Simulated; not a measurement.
# Fe2Mn2As2, HSE06: a self-consistent calculation at fixed positions

Program: an electronic-structure code (development build), plane waves with its own PAW datasets. The cell is a known structure type with other elements put in, at an estimated volume. It was generated, and needn't be a real material.

## Input

Lengths are in Å, energies in eV and positions fractional. Keys for the starting density, mixing and convergence are left out.

```yaml
crystal:
  lattice:
    - [3.57796708, 0.0, 0.0]
    - [0.0, 3.57796708, 0.0]
    - [0.0, 0.0, 6.20615747]
  atoms:
    - { symbol: Fe, position: [0.75, 0.25, 0.0], spin: 4.0 }
    - { symbol: Fe, position: [0.25, 0.75, 0.0], spin: 4.0 }
    - { symbol: Mn, position: [0.25, 0.25, 0.3604], spin: 4.5 }
    - { symbol: Mn, position: [0.75, 0.75, 0.6396], spin: 4.5 }
    - { symbol: As, position: [0.25, 0.25, 0.7508] }
    - { symbol: As, position: [0.75, 0.75, 0.2492] }
kpoints:
  mp_grid: { grid: [5, 5, 3], shift: [0, 0, 0] }
magnetization:
  spin_polarized: true
scf:
  occupations: { method: fermi_dirac, width: 0.0759 }
hamiltonian:
  pseudopotentials: { kind: paw }
  xc: hse06
basis:
  ecutwfc: 420
```

## Result

- Free energy: -26469.9568 eV per cell, -4411.6595 eV per atom (its zero depends on the PAW datasets)
- Energy extrapolated to zero smearing: -26469.9497 eV per cell
- Valence electrons: 92
- k-points at the start of the run: 12
- Spin: collinear
- Total spin moment of the cell: about 5.6 μB

Electrons near each atom are the smooth valence density's integral over a sphere (radii in Å: Fe 1.40, Mn 1.40, As 1.40). The spheres may overlap, only waves up to 11 Å⁻¹ are summed, and the values aren't ionic charges. The spin moments are the program's own, from other spheres that don't overlap.

| Atom | Electrons | Spin moment, μB |
|---|---|---|
| Fe 1 | 16.23 | 2.75 |
| Fe 2 | 16.23 | 2.75 |
| Mn 3 | 14.34 | 3.97 |
| Mn 4 | 14.36 | -3.87 |
| As 5 | 14.80 | 0.00 |
| As 6 | 14.78 | 0.00 |

Long-wave Fourier components of the smooth valence density, as its integral over the cell times exp(-iG·r), in electrons:

| h k l | d, Å | Re | Im |
|---|---|---|---|
| 0 0 1 | 6.206 | 12.1 | 0.00 |
| 0 0 2 | 3.103 | -1.13 | -0.06 |
| 0 1 1 | 3.100 | 4.36 | 0.00 |
| 0 1 -1 | 3.100 | -4.36 | 0.00 |
| 1 0 1 | 3.100 | 4.36 | 0.00 |
| 1 0 -1 | 3.100 | -4.36 | 0.00 |
| 1 1 0 | 2.530 | -15.8 | 0.00 |
| 1 -1 0 | 2.530 | 15.8 | 0.00 |
| 0 1 2 | 2.344 | 17.2 | 0.04 |
| 0 1 -2 | 2.344 | -17.2 | 0.04 |
| 1 0 2 | 2.344 | 17.2 | 0.04 |
| 1 0 -2 | 2.344 | -17.2 | 0.04 |
| 1 1 1 | 2.343 | 30.4 | 0.01 |
| 1 1 -1 | 2.343 | 30.4 | -0.01 |

This state isn't known to be the ground state.
